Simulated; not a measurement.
# Ir4Ti4Ga4, r2SCAN with spin-orbit coupling: a self-consistent calculation at fixed positions

Program: an electronic-structure code (development build), plane waves with its own PAW datasets. The cell is a known structure type with other elements put in, then strained and with its atoms displaced. It was generated, and needn't be a real material.

## Input

Lengths are in Å, energies in eV and positions fractional. Keys for the starting density, mixing and convergence are left out.

```yaml
crystal:
  lattice:
    - [6.36373, 0.018463, 0.05193]
    - [0.011123, 3.839573, -0.027833]
    - [0.060572, -0.053886, 7.525067]
  atoms:
    - { symbol: Ir, position: [0.868272, 0.260233, 0.062324] }
    - { symbol: Ir, position: [0.652489, 0.757601, 0.571932] }
    - { symbol: Ir, position: [0.373388, 0.242662, 0.449052] }
    - { symbol: Ir, position: [0.140451, 0.754778, 0.929352] }
    - { symbol: Ti, position: [0.977675, 0.26009, 0.683755] }
    - { symbol: Ti, position: [0.534374, 0.762171, 0.181939] }
    - { symbol: Ti, position: [0.446097, 0.269115, 0.823646] }
    - { symbol: Ti, position: [0.020404, 0.760607, 0.317045] }
    - { symbol: Ga, position: [0.240399, 0.231838, 0.131152] }
    - { symbol: Ga, position: [0.269227, 0.753997, 0.630197] }
    - { symbol: Ga, position: [0.739839, 0.248963, 0.366568] }
    - { symbol: Ga, position: [0.759541, 0.724407, 0.876846] }
kpoints:
  mp_grid: { grid: [3, 5, 3], shift: [0.0, 0.5, 0.0] }
magnetization:
  noncollinear: true
  spin_orbit: true
scf:
  occupations: { method: gaussian, width: 0.0544 }
hamiltonian:
  pseudopotentials: { kind: paw_fr }
  xc: r2scan
basis:
  ecutwfc: 500
```

## Result

- Free energy: -72868.3842 eV per cell, -6072.3654 eV per atom (its zero depends on the PAW datasets)
- Energy extrapolated to zero smearing: -72868.3762 eV per cell
- Valence electrons: 168
- k-points at the start of the run: 23
- Spin: spinor wavefunctions, with every site's spin moment under 0.01 μB

Electrons near each atom are the smooth valence density's integral over a sphere (radii in Å: Ir 1.40, Ti 1.40, Ga 1.40). The spheres may overlap, only waves up to 11 Å⁻¹ are summed, and the values aren't ionic charges.

| Atom | Electrons |
|---|---|
| Ir 1 | 16.24 |
| Ir 2 | 16.17 |
| Ir 3 | 16.19 |
| Ir 4 | 16.25 |
| Ti 5 | 10.79 |
| Ti 6 | 10.78 |
| Ti 7 | 10.83 |
| Ti 8 | 10.77 |
| Ga 9 | 12.73 |
| Ga 10 | 12.91 |
| Ga 11 | 12.84 |
| Ga 12 | 12.83 |

Long-wave Fourier components of the smooth valence density, as its integral over the cell times exp(-iG·r), in electrons:

| h k l | d, Å | Re | Im |
|---|---|---|---|
| 0 0 1 | 7.524 | 0.69 | 1.91 |
| 1 0 0 | 6.363 | 0.44 | -0.03 |
| 1 0 1 | 4.898 | 22.6 | -1.38 |
| 1 0 -1 | 4.820 | 16.0 | -0.86 |
| 0 1 0 | 3.839 | 0.23 | -0.03 |
| 0 0 2 | 3.762 | 8.78 | -1.01 |
| 0 1 -1 | 3.440 | 14.8 | 3.92 |
| 0 1 1 | 3.400 | -18.9 | -3.45 |
| 1 1 0 | 3.296 | -2.97 | -3.12 |
| 1 -1 0 | 3.279 | 1.65 | -3.30 |
| 1 0 2 | 3.262 | -10.6 | 1.62 |
| 1 0 -2 | 3.215 | 8.22 | -0.41 |
| 2 0 0 | 3.182 | -16.6 | 3.65 |
| 1 -1 1 | 3.029 | -0.67 | 1.22 |

This state isn't known to be the ground state.
